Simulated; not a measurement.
# BeTe, PBE0: a self-consistent calculation at fixed positions

Program: an electronic-structure code (development build), plane waves with its own PAW datasets. The cell is a known structure type with other elements put in, at an estimated volume. It was generated, and needn't be a real material.

## Input

Lengths are in Å, energies in eV and positions fractional. Keys for the starting density, mixing and convergence are left out.

```yaml
crystal:
  lattice:
    - [0.0, 2.685129, 2.685129]
    - [2.685129, 0.0, 2.685129]
    - [2.685129, 2.685129, 0.0]
  atoms:
    - { symbol: Be, position: [0.0, 0.0, 0.0] }
    - { symbol: Te, position: [0.25, 0.25, 0.25] }
kpoints:
  mp_grid: { grid: [4, 4, 4], shift: [0, 0, 0] }
magnetization:
  spin_polarized: false
scf:
  occupations: { method: cold, width: 0.0177 }
hamiltonian:
  pseudopotentials: { kind: paw }
  xc: pbe0
basis:
  ecutwfc: 420
```

## Result

The hybrid ran on the mesh above. Its free energy and density were then corrected to a 6×6×6 mesh, by adding the change that a PBE run showed between the two meshes.

- Free energy: -7077.2005 eV per cell, -3538.6003 eV per atom (its zero depends on the PAW datasets)
- Valence electrons: 18
- k-points at the start of the run: 8
- Spin: not polarised

Electrons near each atom are the smooth valence density's integral over a sphere (radii in Å: Be 1.31, Te 1.40). The spheres may overlap, only waves up to 11 Å⁻¹ are summed, and the values aren't ionic charges.

| Atom | Electrons |
|---|---|
| Be 1 | 2.30 |
| Te 2 | 14.43 |

Long-wave Fourier components of the smooth valence density, as its integral over the cell times exp(-iG·r), in electrons:

| h k l | d, Å | Re | Im |
|---|---|---|---|
| 0 0 1 | 3.100 | 0.66 | -9.70 |
| 0 1 0 | 3.100 | 0.66 | -9.70 |
| 1 0 0 | 3.100 | 0.66 | -9.70 |
| 1 1 1 | 3.100 | 0.66 | 9.70 |
| 0 1 1 | 2.685 | -8.08 | 0.00 |
| 1 0 1 | 2.685 | -8.08 | 0.00 |
| 1 1 0 | 2.685 | -8.08 | 0.00 |
| 0 1 -1 | 1.899 | 5.55 | 0.00 |
| 1 0 -1 | 1.899 | 5.55 | 0.00 |
| 1 1 2 | 1.899 | 5.55 | 0.00 |
| 1 2 1 | 1.899 | 5.55 | 0.00 |
| 1 -1 0 | 1.899 | 5.55 | 0.00 |
| 2 1 1 | 1.899 | 5.55 | 0.00 |
| 0 1 2 | 1.619 | -0.11 | 4.30 |

This state isn't known to be the ground state.
